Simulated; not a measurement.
# Sr2F2Ni2P2, PBE: a self-consistent calculation at fixed positions

Program: an electronic-structure code (development build), plane waves with its own PAW datasets. The cell is a known structure type with other elements put in, at an estimated volume. It was generated, and needn't be a real material.

## Input

Lengths are in Å, energies in eV and positions fractional. Keys for the starting density, mixing and convergence are left out.

```yaml
crystal:
  lattice:
    - [3.933945, 0.0, 0.0]
    - [0.0, 3.933945, 0.0]
    - [0.0, 0.0, 8.793236]
  atoms:
    - { symbol: Sr, position: [0.25, 0.25, 0.3424] }
    - { symbol: Sr, position: [0.75, 0.75, 0.6576] }
    - { symbol: F, position: [0.25, 0.75, 0.5] }
    - { symbol: F, position: [0.75, 0.25, 0.5] }
    - { symbol: Ni, position: [0.25, 0.75, 0.0], spin: 2, spin_axis: [-0.4127, 0.72248, -0.55471] }
    - { symbol: Ni, position: [0.75, 0.25, 0.0], spin: 2, spin_axis: [0.76915, 0.25783, 0.58476] }
    - { symbol: P, position: [0.75, 0.75, 0.1642] }
    - { symbol: P, position: [0.25, 0.25, 0.8358] }
kpoints:
  mp_grid: { grid: [5, 5, 2], shift: [0.0, 0.0, 0.5] }
magnetization:
  noncollinear: true
  spin_orbit: false
scf:
  occupations: { method: fermi_dirac }
hamiltonian:
  pseudopotentials: { kind: paw }
  xc: pbe
basis:
  ecutwfc: 420
```

## Result

- Free energy: -21905.1362 eV per cell, -2738.1420 eV per atom (its zero depends on the PAW datasets)
- Energy extrapolated to zero smearing: -21905.0375 eV per cell
- Valence electrons: 80
- k-points at the start of the run: 6
- Spin: spinor wavefunctions, with every site's spin moment under 0.01 μB

Electrons near each atom are the smooth valence density's integral over a sphere (radii in Å: Sr 1.40, F 0.96, Ni 1.38, P 1.39). The spheres may overlap, only waves up to 11 Å⁻¹ are summed, and the values aren't ionic charges.

| Atom | Electrons |
|---|---|
| Sr 1 | 8.13 |
| Sr 2 | 8.13 |
| F 3 | 6.76 |
| F 4 | 6.76 |
| Ni 5 | 17.55 |
| Ni 6 | 17.55 |
| P 7 | 4.52 |
| P 8 | 4.52 |

Long-wave Fourier components of the smooth valence density, as its integral over the cell times exp(-iG·r), in electrons:

| h k l | d, Å | Re | Im |
|---|---|---|---|
| 0 0 1 | 8.793 | 15.9 | 0.00 |
| 0 0 2 | 4.397 | 35.5 | 0.00 |
| 0 1 1 | 3.591 | -5.15 | 0.00 |
| 0 1 -1 | 3.591 | 5.15 | 0.00 |
| 1 0 1 | 3.591 | -5.15 | 0.00 |
| 1 0 -1 | 3.591 | 5.15 | 0.00 |
| 0 1 2 | 2.932 | 11.2 | 0.00 |
| 0 1 -2 | 2.932 | -11.2 | 0.00 |
| 1 0 2 | 2.932 | 11.2 | 0.00 |
| 1 0 -2 | 2.932 | -11.2 | 0.00 |
| 0 0 3 | 2.931 | 21.4 | 0.00 |
| 1 1 0 | 2.782 | 25.3 | 0.00 |
| 1 -1 0 | 2.782 | -25.3 | 0.00 |
| 1 1 1 | 2.652 | 18.2 | 0.00 |

This state isn't known to be the ground state.
